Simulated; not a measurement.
# CsTe, r2SCAN: a self-consistent calculation at fixed positions

Program: an electronic-structure code (development build), plane waves with its own PAW datasets. The cell is a known structure type with other elements put in, then strained and with its atoms displaced. It was generated, and needn't be a real material.

## Input

Lengths are in Å, energies in eV and positions fractional. Keys for the starting density, mixing and convergence are left out.

```yaml
crystal:
  lattice:
    - [-0.042195, 3.582213, 3.751639]
    - [3.587005, 0.034149, 3.675295]
    - [3.623381, 3.542244, -0.002226]
  atoms:
    - { symbol: Cs, position: [0.975202, 0.050861, 0.948103] }
    - { symbol: Te, position: [0.556294, 0.582442, 0.406707] }
kpoints:
  mp_grid: { grid: [4, 4, 4], shift: [0.0, 0.5, 0.0] }
magnetization:
  spin_polarized: false
scf:
  occupations: { method: fermi_dirac }
  lower_state_search: "off"
hamiltonian:
  pseudopotentials: { kind: paw }
  xc: r2scan
basis:
  ecutwfc: 500
```

## Result

- Free energy: -12681.5014 eV per cell, -6340.7507 eV per atom (its zero depends on the PAW datasets)
- Energy extrapolated to zero smearing: -12681.4123 eV per cell
- Valence electrons: 25
- k-points at the start of the run: 32
- Spin: not polarised

Electrons near each atom are the smooth valence density's integral over a sphere (radii in Å: Cs 1.40, Te 1.40). The spheres may overlap, only waves up to 11 Å⁻¹ are summed, and the values aren't ionic charges.

| Atom | Electrons |
|---|---|
| Cs 1 | 6.72 |
| Te 2 | 14.07 |

Long-wave Fourier components of the smooth valence density, as the integral over the cell of the density times exp(-iG·r), in electrons:

| h k l | d, Å | Re | Im |
|---|---|---|---|
| 1 0 0 | 4.248 | -6.35 | 4.93 |
| 0 0 1 | 4.186 | -5.29 | -5.02 |
| 1 1 1 | 4.184 | -6.59 | 4.14 |
| 0 1 0 | 4.132 | -5.69 | 4.34 |
| 1 1 0 | 3.713 | 11.3 | -9.21 |
| 0 1 1 | 3.626 | 15.0 | 0.77 |
| 1 0 1 | 3.545 | 14.0 | 4.31 |
| 1 0 -1 | 2.622 | 6.95 | -6.99 |
| 2 1 1 | 2.591 | 8.47 | -4.21 |
| 1 2 1 | 2.567 | 7.56 | -6.09 |
| 0 1 -1 | 2.538 | 5.13 | -8.27 |
| 1 -1 0 | 2.536 | 9.53 | 2.18 |
| 1 1 2 | 2.533 | 9.27 | 3.25 |
| 2 1 0 | 2.251 | -1.07 | 6.51 |

This state isn't known to be the ground state.
